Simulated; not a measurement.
# BeCl2O6H8Cd2, PBE: a self-consistent calculation at fixed positions

Program: an electronic-structure code (development build), plane waves with its own PAW datasets. The cell is a stack of two films. It was generated, and needn't be a real material.

## Input

Lengths are in Å, energies in eV and positions fractional. Keys for the starting density, mixing and convergence are left out.

```yaml
crystal:
  lattice:
    - [5.860912, -0.060137, -0.080521]
    - [0.59736, 3.335236, -0.024997]
    - [-0.150603, -0.051867, 10.644373]
  atoms:
    - { symbol: Be, position: [0.613362, 0.734088, 0.4597] }
    - { symbol: Cl, position: [0.995072, 0.021617, 0.073535] }
    - { symbol: Cl, position: [0.423634, 0.222313, 0.336232] }
    - { symbol: O, position: [0.503921, 0.566567, 0.077226] }
    - { symbol: O, position: [0.904486, 0.683857, 0.32915] }
    - { symbol: H, position: [0.511774, 0.49876, 0.157889] }
    - { symbol: H, position: [0.351927, 0.709512, 0.058103] }
    - { symbol: H, position: [0.910065, 0.748433, 0.245452] }
    - { symbol: H, position: [0.056687, 0.575102, 0.353872] }
    - { symbol: Cd, position: [0.694321, 0.176487, 0.54407] }
    - { symbol: Cd, position: [0.219453, 0.412678, 0.689798] }
    - { symbol: H, position: [0.445668, 0.284517, 0.912373] }
    - { symbol: H, position: [0.95833, 0.035523, 0.766091] }
    - { symbol: H, position: [0.697311, 0.98443, 0.833749] }
    - { symbol: O, position: [0.511399, 0.742558, 0.664002] }
    - { symbol: O, position: [0.299418, 0.353304, 0.881499] }
    - { symbol: O, position: [0.979161, 0.022818, 0.686847] }
    - { symbol: H, position: [0.770027, 0.360815, 0.90979] }
    - { symbol: O, position: [0.784636, 0.057196, 0.922521] }
kpoints:
  mp_grid: { grid: [3, 5, 2], shift: [0.5, 0.5, 0.5] }
magnetization:
  spin_polarized: false
scf:
  occupations: { method: fermi_dirac }
  lower_state_search: "off"
hamiltonian:
  pseudopotentials: { kind: paw }
  xc: pbe
basis:
  ecutwfc: 420
```

## Result

- Free energy: -22284.1902 eV per cell, -1172.8521 eV per atom (its zero depends on the PAW datasets)
- Energy extrapolated to zero smearing: -22284.0744 eV per cell
- Valence electrons: 100
- k-points at the start of the run: 15
- Spin: not polarised

Electrons near each atom are the smooth valence density's integral over a sphere (radii in Å: Be 1.31, Cl 1.28, O 0.95, H 0.66, Cd 1.40). The spheres may overlap, only waves up to 11 Å⁻¹ are summed, and the values aren't ionic charges.

| Atom | Electrons |
|---|---|
| Be 1 | 2.75 |
| Cl 2 | 6.12 |
| Cl 3 | 6.20 |
| O 4 | 6.07 |
| O 5 | 6.05 |
| H 6 | 1.29 |
| H 7 | 1.07 |
| H 8 | 1.17 |
| H 9 | 1.13 |
| Cd 10 | 19.10 |
| Cd 11 | 18.88 |
| H 12 | 1.25 |
| H 13 | 1.42 |
| H 14 | 0.76 |
| O 15 | 5.48 |
| O 16 | 5.81 |
| O 17 | 5.98 |
| H 18 | 0.90 |
| O 19 | 5.83 |

Long-wave Fourier components of the smooth valence density, as its integral over the cell times exp(-iG·r), in electrons:

| h k l | d, Å | Re | Im |
|---|---|---|---|
| 0 0 1 | 10.641 | -15.0 | 23.3 |
| 1 0 0 | 5.778 | -4.66 | 3.13 |
| 0 0 2 | 5.320 | 0.11 | -17.0 |
| 1 0 -1 | 5.134 | -6.87 | -10.7 |
| 1 0 1 | 5.024 | 15.5 | -7.89 |
| 1 0 -2 | 3.965 | -7.37 | 22.5 |
| 1 0 2 | 3.865 | -12.6 | 26.1 |
| 0 0 3 | 3.547 | 19.6 | 2.51 |
| 0 1 0 | 3.341 | -2.07 | -19.0 |
| 0 1 -1 | 3.197 | -14.5 | 10.7 |
| 0 1 1 | 3.178 | 11.2 | 6.44 |
| 1 1 0 | 3.126 | 6.78 | 27.0 |
| 1 0 -3 | 3.058 | 24.5 | -12.1 |
| 1 1 -1 | 3.018 | 12.8 | -8.82 |

This state isn't known to be the ground state.
